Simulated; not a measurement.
# Ba2Y2Cu4O10, PBE: a self-consistent calculation at fixed positions

Program: an electronic-structure code (development build), plane waves with its own PAW datasets. The cell is a known structure type with other elements put in, at an estimated volume. It was generated, and needn't be a real material.

## Input

Lengths are in Å, energies in eV and positions fractional. Keys for the starting density, mixing and convergence are left out.

```yaml
crystal:
  lattice:
    - [3.97583611, 0.0, 0.0]
    - [0.0, 7.95167222, 0.0]
    - [0.0, 0.0, 7.66352122]
  atoms:
    - { symbol: Ba, position: [0.0, 0.0, 0.0], spin: 0.0 }
    - { symbol: Ba, position: [0.0, 0.5, 0.0], spin: 0.0 }
    - { symbol: "Y", position: [0.0, 0.0, 0.5], spin: 0.0 }
    - { symbol: "Y", position: [0.0, 0.5, 0.5], spin: 0.0 }
    - { symbol: Cu, position: [0.5, 0.25, 0.2593], spin: 1.0 }
    - { symbol: Cu, position: [0.5, 0.75, 0.2593], spin: 1.0 }
    - { symbol: Cu, position: [0.5, 0.25, 0.7407], spin: 1.0 }
    - { symbol: Cu, position: [0.5, 0.75, 0.7407], spin: 1.0 }
    - { symbol: O, position: [0.5, 0.25, 0.0], spin: 0.0 }
    - { symbol: O, position: [0.5, 0.75, 0.0], spin: 0.0 }
    - { symbol: O, position: [0.0, 0.25, 0.3122], spin: 0.0 }
    - { symbol: O, position: [0.0, 0.75, 0.3122], spin: 0.0 }
    - { symbol: O, position: [0.5, 0.0, 0.3122], spin: 0.0 }
    - { symbol: O, position: [0.5, 0.5, 0.3122], spin: 0.0 }
    - { symbol: O, position: [0.0, 0.25, 0.6878], spin: 0.0 }
    - { symbol: O, position: [0.0, 0.75, 0.6878], spin: 0.0 }
    - { symbol: O, position: [0.5, 0.0, 0.6878], spin: 0.0 }
    - { symbol: O, position: [0.5, 0.5, 0.6878], spin: 0.0 }
kpoints:
  mp_grid: { grid: [5, 3, 3], shift: [0.5, 0.0, 0.5] }
magnetization:
  spin_polarized: true
scf:
  occupations: { method: gaussian, width: 0.0587 }
hamiltonian:
  pseudopotentials: { kind: paw }
  xc: pbe
basis:
  ecutwfc: 420
```

## Result

- Free energy: -51779.8957 eV per cell, -2876.6609 eV per atom (its zero depends on the PAW datasets)
- Energy extrapolated to zero smearing: -51779.8875 eV per cell
- Valence electrons: 178
- k-points at the start of the run: 12
- Spin: collinear
- Total spin moment of the cell: about 1.0 μB

Electrons near each atom are the smooth valence density's integral over a sphere (radii in Å: Ba 1.40, Y 1.40, Cu 1.40, O 0.95). The spheres may overlap, only waves up to 11 Å⁻¹ are summed, and the values aren't ionic charges. The spin moments are the program's own, from other spheres that don't overlap.

| Atom | Electrons | Spin moment, μB |
|---|---|---|
| Ba 1 | 7.33 | 0.00 |
| Ba 2 | 7.33 | 0.00 |
| Y 3 | 8.77 | 0.00 |
| Y 4 | 8.77 | 0.00 |
| Cu 5 | 18.86 | 0.13 |
| Cu 6 | 18.86 | 0.13 |
| Cu 7 | 18.86 | 0.13 |
| Cu 8 | 18.86 | 0.13 |
| O 9 | 5.60 | 0.08 |
| O 10 | 5.60 | 0.08 |
| O 11 | 5.62 | 0.03 |
| O 12 | 5.62 | 0.03 |
| O 13 | 5.62 | 0.04 |
| O 14 | 5.62 | 0.04 |
| O 15 | 5.62 | 0.03 |
| O 16 | 5.62 | 0.03 |
| O 17 | 5.62 | 0.04 |
| O 18 | 5.62 | 0.04 |

Long-wave Fourier components of the smooth valence density, as its integral over the cell times exp(-iG·r), in electrons:

| h k l | d, Å | Re | Im |
|---|---|---|---|
| 0 0 1 | 7.663 | -12.7 | 0.00 |
| 0 2 0 | 3.976 | -50.2 | 0.00 |
| 1 0 0 | 3.976 | -50.1 | 0.00 |
| 0 0 2 | 3.832 | -58.2 | 0.00 |
| 0 2 1 | 3.529 | -9.81 | 0.00 |
| 0 2 -1 | 3.529 | -9.81 | 0.00 |
| 1 0 1 | 3.529 | -9.81 | 0.00 |
| 1 0 -1 | 3.529 | -9.81 | 0.00 |
| 1 2 0 | 2.811 | 45.8 | 0.00 |
| 1 -2 0 | 2.811 | 45.8 | 0.00 |
| 0 2 2 | 2.759 | 61.9 | 0.00 |
| 0 2 -2 | 2.759 | 61.9 | 0.00 |
| 1 0 2 | 2.759 | 61.9 | 0.00 |
| 1 0 -2 | 2.759 | 61.9 | 0.00 |

This state isn't known to be the ground state.
